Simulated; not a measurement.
# Os, a composed functional: a self-consistent calculation at fixed positions

Program: an electronic-structure code (development build), plane waves with its own PAW datasets. The system is an isolated atom, molecule or cluster in a periodic box.

## Input

Lengths are in Å, energies in eV and positions fractional. Keys for the starting density, mixing and convergence are left out.

```yaml
crystal:
  lattice:
    - [9.507568, 0.0, 0.0]
    - [0.0, 9.507568, 0.0]
    - [0.0, 0.0, 9.507568]
  atoms:
    - { symbol: Os, position: [0.5, 0.5, 0.5], spin: 4.0 }
kpoints:
  mp_grid: { grid: [1, 1, 1], shift: [0.0, 0.0, 0.0] }
magnetization:
  spin_polarized: true
scf:
  occupations: { method: fermi_dirac }
hamiltonian:
  pseudopotentials: { kind: paw }
  xc: { exchange: { pbe: 0.71, slater: 0.29 }, correlation: vwn5 }
basis:
  ecutwfc: 420
```

## Result

- Free energy: -11363.4871 eV per cell, -11363.4871 eV per atom (its zero depends on the PAW datasets)
- Energy extrapolated to zero smearing: -11363.3919 eV per cell
- Valence electrons: 16
- k-points at the start of the run: 1
- Spin: collinear
- Total spin moment of the cell: about 4.0 μB

Electrons near each atom are the smooth valence density's integral over a sphere (radii in Å: Os 1.40). The spheres may overlap, only waves up to 11 Å⁻¹ are summed, and the values aren't ionic charges. The spin moments are the program's own, from other spheres that don't overlap.

| Atom | Electrons | Spin moment, μB |
|---|---|---|
| Os 1 | 14.02 | 4.00 |

Long-wave Fourier components of the smooth valence density, as its integral over the cell times exp(-iG·r), in electrons:

| h k l | d, Å | Re | Im |
|---|---|---|---|
| 0 0 1 | 9.508 | -14.9 | 0.00 |
| 0 1 0 | 9.508 | -14.9 | 0.00 |
| 1 0 0 | 9.508 | -14.9 | 0.00 |
| 0 1 1 | 6.723 | 14.0 | 0.00 |
| 0 1 -1 | 6.723 | 14.0 | 0.00 |
| 1 0 1 | 6.723 | 14.0 | 0.00 |
| 1 0 -1 | 6.723 | 14.0 | 0.00 |
| 1 1 0 | 6.723 | 14.0 | 0.00 |
| 1 -1 0 | 6.723 | 14.0 | 0.00 |
| 1 1 1 | 5.489 | -13.1 | 0.00 |
| 1 1 -1 | 5.489 | -13.1 | 0.00 |
| 1 -1 1 | 5.489 | -13.1 | 0.00 |
| 1 -1 -1 | 5.489 | -13.1 | 0.00 |
| 0 0 2 | 4.754 | 12.4 | 0.00 |

This state isn't known to be the ground state.
